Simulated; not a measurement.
# SrPdSn3, PBE: a self-consistent calculation at fixed positions

Program: an electronic-structure code (development build), plane waves with its own PAW datasets. The cell matches entry 1523463 of the Crystallography Open Database, at 0.984 times its volume per atom.

## Input

Lengths are in Å, energies in eV and positions fractional. Keys for the starting density, mixing and convergence are left out.

```yaml
crystal:
  lattice:
    - [0.0, 4.764461, 0.0]
    - [4.764461, 0.0, 0.0]
    - [2.38223, 2.38223, -5.585062]
  atoms:
    - { symbol: Sr, position: [0.0, 0.0, 0.0] }
    - { symbol: Pd, position: [0.642, 0.642, 0.716] }
    - { symbol: Sn, position: [0.745, 0.245, 0.51] }
    - { symbol: Sn, position: [0.245, 0.745, 0.51] }
    - { symbol: Sn, position: [0.409, 0.409, 0.182] }
kpoints:
  mp_grid: { grid: [4, 4, 3], shift: [0.0, 0.0, 0.0] }
magnetization:
  spin_polarized: false
scf:
  occupations: { method: fermi_dirac }
  lower_state_search: "off"
hamiltonian:
  pseudopotentials: { kind: paw }
  xc: pbe
basis:
  ecutwfc: 420
```

## Result

- Free energy: -28592.5862 eV per cell, -5718.5172 eV per atom (its zero depends on the PAW datasets)
- Energy extrapolated to zero smearing: -28592.5674 eV per cell
- Valence electrons: 70
- k-points at the start of the run: 17
- Spin: not polarised

Electrons near each atom are the smooth valence density's integral over a sphere (radii in Å: Sr 1.40, Pd 1.40, Sn 1.40). The spheres may overlap, only waves up to 11 Å⁻¹ are summed, and the values aren't ionic charges.

| Atom | Electrons |
|---|---|
| Sr 1 | 8.01 |
| Pd 2 | 17.48 |
| Sn 3 | 12.32 |
| Sn 4 | 12.32 |
| Sn 5 | 12.35 |

Long-wave Fourier components of the smooth valence density, as its integral over the cell times exp(-iG·r), in electrons:

| h k l | d, Å | Re | Im |
|---|---|---|---|
| 0 0 1 | 5.585 | -14.2 | 6.26 |
| 0 1 0 | 4.383 | -11.5 | 5.64 |
| 0 1 1 | 4.383 | -11.5 | -5.65 |
| 1 0 0 | 4.383 | -11.5 | 5.64 |
| 1 0 1 | 4.383 | -11.5 | -5.65 |
| 1 -1 0 | 3.369 | 8.88 | 0.00 |
| 1 1 1 | 3.369 | 8.88 | 0.00 |
| 0 1 2 | 2.934 | 15.9 | 2.79 |
| 0 1 -1 | 2.934 | 15.9 | -2.79 |
| 1 0 -1 | 2.934 | 15.9 | -2.79 |
| 1 0 2 | 2.934 | 15.9 | 2.79 |
| 1 -1 1 | 2.885 | 20.9 | 2.88 |
| 1 -1 -1 | 2.885 | 20.9 | -2.88 |
| 1 1 0 | 2.885 | 20.9 | -2.88 |

This state isn't known to be the ground state.
